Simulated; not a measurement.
# Ru2Se2Si2, a composed functional: a self-consistent calculation at fixed positions

Program: an electronic-structure code (development build), plane waves with its own PAW datasets. The cell is a known structure type with other elements put in, then strained and with its atoms displaced. It was generated, and needn't be a real material.

## Input

Lengths are in Å, energies in eV and positions fractional. Keys for the starting density, mixing and convergence are left out.

```yaml
crystal:
  lattice:
    - [4.16518, -0.010705, 0.055031]
    - [-0.010705, 4.100163, -0.067533]
    - [0.090394, -0.110929, 7.053059]
  atoms:
    - { symbol: Ru, position: [0.792453, 0.237721, 0.003619] }
    - { symbol: Ru, position: [0.245893, 0.824633, 0.978472] }
    - { symbol: Se, position: [0.266235, 0.205793, 0.610535] }
    - { symbol: Se, position: [0.795255, 0.751656, 0.325347] }
    - { symbol: Si, position: [0.248985, 0.220893, 0.18903] }
    - { symbol: Si, position: [0.7855, 0.698987, 0.833012] }
kpoints:
  mp_grid: { grid: [3, 3, 2], shift: [0, 0, 0] }
magnetization:
  spin_polarized: false
scf:
  occupations: { method: gaussian, width: 0.0349 }
hamiltonian:
  pseudopotentials: { kind: paw }
  xc: { preset: r2scan0, exx: 0.144 }
basis:
  ecutwfc: 500
```

## Result

The hybrid ran on the mesh above. Its free energy and density were then corrected to a 4×5×3 mesh, by adding the change that an r2SCAN run showed between the two meshes.

- Free energy: -24009.3799 eV per cell, -4001.5633 eV per atom (its zero depends on the PAW datasets)
- Valence electrons: 72
- k-points at the start of the run: 10
- Spin: not polarised

Electrons near each atom are the smooth valence density's integral over a sphere (radii in Å: Ru 1.40, Se 1.40, Si 1.40). The spheres may overlap, only waves up to 11 Å⁻¹ are summed, and the values aren't ionic charges.

| Atom | Electrons |
|---|---|
| Ru 1 | 15.41 |
| Ru 2 | 15.47 |
| Se 3 | 14.66 |
| Se 4 | 14.68 |
| Si 5 | 3.59 |
| Si 6 | 3.64 |

Long-wave Fourier components of the smooth valence density, as its integral over the cell times exp(-iG·r), in electrons:

| h k l | d, Å | Re | Im |
|---|---|---|---|
| 0 0 1 | 7.048 | 13.5 | -2.22 |
| 1 0 0 | 4.164 | 6.29 | -1.01 |
| 0 1 0 | 4.099 | 9.79 | -0.97 |
| 1 0 1 | 3.627 | 19.9 | 0.35 |
| 0 1 -1 | 3.594 | -10.7 | 0.38 |
| 1 0 -1 | 3.545 | -14.1 | 7.32 |
| 0 0 2 | 3.524 | 15.2 | 0.68 |
| 0 1 1 | 3.495 | 16.9 | 4.24 |
| 1 -1 0 | 2.928 | 4.44 | -8.81 |
| 1 1 0 | 2.914 | -4.48 | -4.93 |
| 1 -1 1 | 2.744 | -26.3 | -1.06 |
| 1 0 2 | 2.725 | -15.7 | -3.90 |
| 0 1 -2 | 2.716 | 26.5 | -6.69 |
| 1 1 -1 | 2.698 | 23.5 | -8.66 |

This state isn't known to be the ground state.
